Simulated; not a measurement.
# Ce2S4Rb2B, PBE: a self-consistent calculation at fixed positions

Program: an electronic-structure code (development build), plane waves with its own PAW datasets. The cell is a crystal's, with a point defect. It was generated, and needn't be a real material.

## Input

Lengths are in Å, energies in eV and positions fractional. Keys for the starting density, mixing and convergence are left out.

```yaml
crystal:
  lattice:
    - [6.27262, 3.605759, -0.003485]
    - [-2.16102, 3.727257, -0.03087]
    - [0.05962, -2.514318, 7.645897]
  atoms:
    - { symbol: Ce, position: [0.248725, 0.768656, 0.50666] }
    - { symbol: Ce, position: [0.747757, 0.253755, 0.499078] }
    - { symbol: S, position: [0.115905, 0.341865, 0.698057] }
    - { symbol: S, position: [0.617298, 0.85198, 0.694892] }
    - { symbol: S, position: [0.38952, 0.152773, 0.302967] }
    - { symbol: S, position: [0.888651, 0.66365, 0.297433] }
    - { symbol: Rb, position: [0.008115, 0.997196, 0.007617] }
    - { symbol: Rb, position: [0.497733, 0.488763, 0.998703] }
    - { symbol: B, position: [0.053352, 0.163954, 0.348716] }
kpoints:
  mp_grid: { grid: [3, 4, 3], shift: [0.5, 0.5, 0.5] }
magnetization:
  spin_polarized: false
scf:
  occupations: { method: fermi_dirac }
  lower_state_search: "off"
hamiltonian:
  pseudopotentials: { kind: paw }
  xc: pbe
basis:
  ecutwfc: 420
```

## Result

- Free energy: -23459.5108 eV per cell, -2606.6123 eV per atom (its zero depends on the PAW datasets)
- Energy extrapolated to zero smearing: -23459.2480 eV per cell
- Valence electrons: 69
- k-points at the start of the run: 18
- Spin: not polarised

Electrons near each atom are the smooth valence density's integral over a sphere (radii in Å: Ce 1.40, S 1.32, Rb 1.40, B 1.15). The spheres may overlap, only waves up to 11 Å⁻¹ are summed, and the values aren't ionic charges.

| Atom | Electrons |
|---|---|
| Ce 1 | 9.36 |
| Ce 2 | 9.34 |
| S 3 | 5.35 |
| S 4 | 5.36 |
| S 5 | 5.34 |
| S 6 | 5.33 |
| Rb 7 | 7.51 |
| Rb 8 | 7.48 |
| B 9 | 2.42 |

Long-wave Fourier components of the smooth valence density, as its integral over the cell times exp(-iG·r), in electrons:

| h k l | d, Å | Re | Im |
|---|---|---|---|
| 0 0 1 | 7.629 | -13.2 | -2.17 |
| 1 0 0 | 7.145 | 2.41 | -1.29 |
| 1 0 -1 | 5.679 | -0.90 | 2.25 |
| 1 0 1 | 4.849 | -1.22 | -1.98 |
| 0 1 -1 | 4.162 | -0.12 | 1.96 |
| 0 1 0 | 4.130 | 2.18 | -2.09 |
| 0 0 2 | 3.815 | 11.0 | 0.62 |
| 1 1 -1 | 3.656 | 0.31 | 2.34 |
| 1 -1 0 | 3.653 | 1.34 | -0.42 |
| 1 0 -2 | 3.609 | -0.88 | -1.19 |
| 2 0 0 | 3.573 | 1.67 | -1.83 |
| 1 -1 1 | 3.539 | 8.43 | -1.80 |
| 1 1 0 | 3.503 | 8.77 | -1.58 |
| 2 0 -1 | 3.450 | 8.14 | 2.50 |

This state isn't known to be the ground state.
